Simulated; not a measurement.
# Au2Si2Nd, PBE: a self-consistent calculation at fixed positions

Program: an electronic-structure code (development build), plane waves with its own PAW datasets. The cell is disordered. It was generated, and needn't be a real material.

## Input

Lengths are in Å, energies in eV and positions fractional. Keys for the starting density, mixing and convergence are left out.

```yaml
crystal:
  lattice:
    - [4.866435, 0.390327, 0.461065]
    - [-0.994289, 4.064273, 0.186328]
    - [-0.207114, 0.407445, 4.659588]
  atoms:
    - { symbol: Au, position: [0.917935, 0.885888, 0.048637] }
    - { symbol: Au, position: [0.261429, 0.916923, 0.484799] }
    - { symbol: Si, position: [0.750507, 0.902796, 0.547833] }
    - { symbol: Si, position: [0.017978, 0.366665, 0.638438] }
    - { symbol: Nd, position: [0.497516, 0.331881, 0.935307] }
kpoints:
  mp_grid: { grid: [4, 5, 4], shift: [0.0, 0.0, 0.5] }
magnetization:
  spin_polarized: false
scf:
  occupations: { method: fermi_dirac }
  lower_state_search: "off"
hamiltonian:
  pseudopotentials: { kind: paw }
  xc: pbe
basis:
  ecutwfc: 420
```

## Result

- Free energy: -34900.5164 eV per cell, -6980.1033 eV per atom (its zero depends on the PAW datasets)
- Energy extrapolated to zero smearing: -34900.2267 eV per cell
- Valence electrons: 60
- k-points at the start of the run: 40
- Spin: not polarised

Electrons near each atom are the smooth valence density's integral over a sphere (radii in Å: Au 1.40, Si 1.40, Nd 1.40). The spheres may overlap, only waves up to 11 Å⁻¹ are summed, and the values aren't ionic charges.

| Atom | Electrons |
|---|---|
| Au 1 | 18.10 |
| Au 2 | 18.21 |
| Si 3 | 3.88 |
| Si 4 | 3.76 |
| Nd 5 | 11.69 |

Long-wave Fourier components of the smooth valence density, as its integral over the cell times exp(-iG·r), in electrons:

| h k l | d, Å | Re | Im |
|---|---|---|---|
| 1 0 0 | 4.830 | 4.78 | -5.78 |
| 0 0 1 | 4.622 | 4.62 | 0.41 |
| 0 1 0 | 4.091 | 19.3 | 8.49 |
| 1 0 1 | 3.481 | 4.18 | 12.4 |
| 1 -1 0 | 3.410 | 9.25 | -17.4 |
| 0 1 1 | 3.321 | 0.68 | -10.1 |
| 1 0 -1 | 3.213 | 3.48 | 21.9 |
| 1 1 0 | 2.896 | 10.3 | 6.02 |
| 0 1 -1 | 2.858 | -9.96 | 1.53 |
| 1 -1 -1 | 2.838 | 19.5 | 2.76 |
| 1 -1 1 | 2.658 | 17.7 | -0.27 |
| 1 1 1 | 2.644 | 2.17 | 21.7 |
| 2 0 0 | 2.415 | 0.09 | 9.34 |
| 0 0 2 | 2.311 | 18.8 | -0.72 |

This state isn't known to be the ground state.
